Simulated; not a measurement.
# Os4S8, a composed functional: a self-consistent calculation at fixed positions

Program: an electronic-structure code (development build), plane waves with its own PAW datasets. The cell is strained, with displaced atoms. It was generated, and needn't be a real material.

## Input

Lengths are in Å, energies in eV and positions fractional. Keys for the starting density, mixing and convergence are left out.

```yaml
crystal:
  lattice:
    - [5.729585, 0.017274, -0.008003]
    - [0.017274, 5.787714, -0.003155]
    - [-0.008003, -0.003155, 5.564846]
  atoms:
    - { symbol: Os, position: [0.009006, 0.982981, 0.993244] }
    - { symbol: Os, position: [0.528702, 0.019248, 0.496828] }
    - { symbol: Os, position: [0.535501, 0.471118, 0.984282] }
    - { symbol: Os, position: [0.003375, 0.518055, 0.512112] }
    - { symbol: S, position: [0.368849, 0.381159, 0.402818] }
    - { symbol: S, position: [0.141698, 0.600763, 0.893714] }
    - { symbol: S, position: [0.871489, 0.12027, 0.621781] }
    - { symbol: S, position: [0.634476, 0.881196, 0.12474] }
    - { symbol: S, position: [0.633471, 0.613541, 0.622307] }
    - { symbol: S, position: [0.867284, 0.366544, 0.144541] }
    - { symbol: S, position: [0.086996, 0.872108, 0.364966] }
    - { symbol: S, position: [0.379692, 0.137516, 0.891314] }
kpoints:
  mp_grid: { grid: [3, 3, 3], shift: [0.5, 0.5, 0.0] }
magnetization:
  spin_polarized: false
scf:
  occupations: { method: fermi_dirac }
  lower_state_search: "off"
hamiltonian:
  pseudopotentials: { kind: paw }
  xc: { exchange: r2scan, correlation: pbe }
basis:
  ecutwfc: 500
```

## Result

- Free energy: -52832.5740 eV per cell, -4402.7145 eV per atom (its zero depends on the PAW datasets)
- Energy extrapolated to zero smearing: -52832.5373 eV per cell
- Valence electrons: 112
- k-points at the start of the run: 14
- Spin: not polarised

Electrons near each atom are the smooth valence density's integral over a sphere (radii in Å: Os 1.40, S 1.32). The spheres may overlap, only waves up to 11 Å⁻¹ are summed, and the values aren't ionic charges.

| Atom | Electrons |
|---|---|
| Os 1 | 15.23 |
| Os 2 | 15.16 |
| Os 3 | 15.35 |
| Os 4 | 15.33 |
| S 5 | 5.60 |
| S 6 | 5.60 |
| S 7 | 5.78 |
| S 8 | 5.60 |
| S 9 | 5.72 |
| S 10 | 5.71 |
| S 11 | 5.73 |
| S 12 | 5.71 |

Long-wave Fourier components of the smooth valence density, as the integral over the cell of the density times exp(-iG·r), in electrons:

| h k l | d, Å | Re | Im |
|---|---|---|---|
| 0 1 0 | 5.788 | -0.58 | -2.14 |
| 1 0 0 | 5.729 | 1.05 | 5.50 |
| 0 0 1 | 5.565 | -0.19 | 1.82 |
| 1 1 0 | 4.084 | 0.81 | 7.11 |
| 1 -1 0 | 4.060 | 0.08 | -6.00 |
| 0 1 -1 | 4.014 | -0.04 | 1.76 |
| 0 1 1 | 4.009 | 1.33 | -3.23 |
| 1 0 -1 | 3.998 | -0.95 | -0.04 |
| 1 0 1 | 3.986 | 0.15 | -1.78 |
| 1 1 -1 | 3.297 | 30.8 | -4.84 |
| 1 1 1 | 3.288 | 30.7 | -3.49 |
| 1 -1 -1 | 3.282 | 29.5 | -6.11 |
| 1 -1 1 | 3.278 | 30.0 | -3.71 |
| 0 2 0 | 2.894 | 34.7 | 1.04 |

This state isn't known to be the ground state.
